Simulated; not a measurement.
# FeN4C2, LDA: a self-consistent calculation at fixed positions

Program: an electronic-structure code (development build), plane waves with its own PAW datasets. The cell is a crystal's, with a point defect. It was generated, and needn't be a real material.

## Input

Lengths are in Å, energies in eV and positions fractional. Keys for the starting density, mixing and convergence are left out.

```yaml
crystal:
  lattice:
    - [1.649963, 2.851514, -0.007737]
    - [-1.579769, 2.810987, -0.026961]
    - [0.055285, -0.057612, 9.423971]
  atoms:
    - { symbol: Fe, position: [0.000445, 0.999545, 0.493308] }
    - { symbol: "N", position: [0.658973, 0.681891, 0.379157] }
    - { symbol: "N", position: [0.335935, 0.328209, 0.882801] }
    - { symbol: "N", position: [0.674487, 0.652598, 0.117912] }
    - { symbol: "N", position: [0.359236, 0.339755, 0.614187] }
    - { symbol: C, position: [0.634464, 0.695787, 0.250415] }
    - { symbol: C, position: [0.346337, 0.331508, 0.760346] }
kpoints:
  mp_grid: { grid: [6, 6, 2], shift: [0.5, 0.0, 0.0] }
magnetization:
  spin_polarized: false
scf:
  occupations: { method: fermi_dirac }
  lower_state_search: "off"
hamiltonian:
  pseudopotentials: { kind: paw }
  xc: lda
total_charge: -1
basis:
  ecutwfc: 420
```

## Result

- Free energy: -6391.2985 eV per cell, -913.0426 eV per atom (its zero depends on the PAW datasets)
- Energy extrapolated to zero smearing: -6391.1942 eV per cell
- Valence electrons: 45
- k-points at the start of the run: 36
- Spin: not polarised

Electrons near each atom are the smooth valence density's integral over a sphere (radii in Å: Fe 1.40, N 1.02, C 1.06). The spheres may overlap, only waves up to 11 Å⁻¹ are summed, and the values aren't ionic charges.

| Atom | Electrons |
|---|---|
| Fe 1 | 15.72 |
| N 2 | 5.37 |
| N 3 | 5.28 |
| N 4 | 5.03 |
| N 5 | 5.04 |
| C 6 | 5.26 |
| C 7 | 5.12 |

Long-wave Fourier components of the smooth valence density, as its integral over the cell times exp(-iG·r), in electrons:

| h k l | d, Å | Re | Im |
|---|---|---|---|
| 0 0 1 | 9.423 | -15.0 | -0.82 |
| 0 0 2 | 4.712 | 9.36 | 1.56 |
| 0 0 3 | 3.141 | -12.1 | -1.11 |
| 1 0 0 | 2.835 | 1.62 | 0.14 |
| 1 1 0 | 2.830 | 3.25 | 0.30 |
| 0 1 0 | 2.775 | 2.97 | 0.19 |
| 1 1 -1 | 2.720 | -0.31 | -0.27 |
| 1 0 1 | 2.718 | -0.30 | -0.67 |
| 1 0 -1 | 2.712 | -20.3 | 0.36 |
| 1 1 1 | 2.701 | -21.7 | -0.16 |
| 0 1 -1 | 2.674 | -21.4 | 0.29 |
| 0 1 1 | 2.650 | -0.42 | -1.13 |
| 1 1 -2 | 2.440 | 11.1 | 0.31 |
| 1 0 2 | 2.434 | 11.9 | 0.63 |

This state isn't known to be the ground state.
